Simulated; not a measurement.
# ZrO6Ag2Fe2, PBE: a self-consistent calculation at fixed positions

Program: an electronic-structure code (development build), plane waves with its own PAW datasets. The cell is a stack of two films. It was generated, and needn't be a real material.

## Input

Lengths are in Å, energies in eV and positions fractional. Keys for the starting density, mixing and convergence are left out.

```yaml
crystal:
  lattice:
    - [3.384296, 0.112563, 0.026113]
    - [1.594664, -2.792331, 0.038671]
    - [0.116273, -0.131697, 14.929529]
  atoms:
    - { symbol: Zr, position: [0.110165, 0.060979, 0.117077] }
    - { symbol: O, position: [0.724639, 0.75795, 0.177162] }
    - { symbol: O, position: [0.402935, 0.395418, 0.057826] }
    - { symbol: Ag, position: [0.914458, 0.434149, 0.56275] }
    - { symbol: Ag, position: [0.232237, 0.784346, 0.914807] }
    - { symbol: O, position: [0.595701, 0.154135, 0.320649] }
    - { symbol: O, position: [0.938922, 0.432303, 0.674397] }
    - { symbol: O, position: [0.909535, 0.430864, 0.435821] }
    - { symbol: O, position: [0.24077, 0.777694, 0.791517] }
    - { symbol: Fe, position: [0.247357, 0.809052, 0.376719] }
    - { symbol: Fe, position: [0.569028, 0.148187, 0.734695] }
kpoints:
  mp_grid: { grid: [6, 6, 2], shift: [0.0, 0.5, 0.0] }
magnetization:
  spin_polarized: false
scf:
  occupations: { method: fermi_dirac, width: 0.058 }
  lower_state_search: "off"
hamiltonian:
  pseudopotentials: { kind: paw }
  xc: pbe
basis:
  ecutwfc: 420
```

## Result

- Free energy: -31724.6175 eV per cell, -2884.0561 eV per atom (its zero depends on the PAW datasets)
- Energy extrapolated to zero smearing: -31724.5520 eV per cell
- Valence electrons: 118
- k-points at the start of the run: 36
- Spin: not polarised

Electrons near each atom are the smooth valence density's integral over a sphere (radii in Å: Zr 1.40, O 0.95, Ag 1.40, Fe 1.40). The spheres may overlap, only waves up to 11 Å⁻¹ are summed, and the values aren't ionic charges.

| Atom | Electrons |
|---|---|
| Zr 1 | 10.44 |
| O 2 | 5.73 |
| O 3 | 5.79 |
| Ag 4 | 19.09 |
| Ag 5 | 18.30 |
| O 6 | 5.47 |
| O 7 | 5.85 |
| O 8 | 5.65 |
| O 9 | 5.68 |
| Fe 10 | 15.55 |
| Fe 11 | 15.62 |

Long-wave Fourier components of the smooth valence density, as its integral over the cell times exp(-iG·r), in electrons:

| h k l | d, Å | Re | Im |
|---|---|---|---|
| 0 0 1 | 14.926 | -6.42 | 9.44 |
| 0 0 2 | 7.463 | 0.27 | 3.23 |
| 0 0 3 | 4.975 | 3.58 | -11.5 |
| 0 0 4 | 3.732 | -16.9 | 1.94 |
| 1 0 0 | 2.995 | 6.49 | -12.3 |
| 0 0 5 | 2.985 | -6.51 | 33.1 |
| 1 0 1 | 2.939 | -14.0 | -17.9 |
| 1 0 -1 | 2.933 | -9.72 | -16.2 |
| 0 1 0 | 2.843 | -0.65 | 5.12 |
| 1 1 0 | 2.822 | 11.5 | -8.02 |
| 0 1 1 | 2.803 | 20.8 | 6.18 |
| 1 1 1 | 2.784 | 9.66 | 10.4 |
| 1 0 2 | 2.784 | 42.4 | -16.5 |
| 0 1 -1 | 2.784 | 6.79 | 15.7 |

This state isn't known to be the ground state.
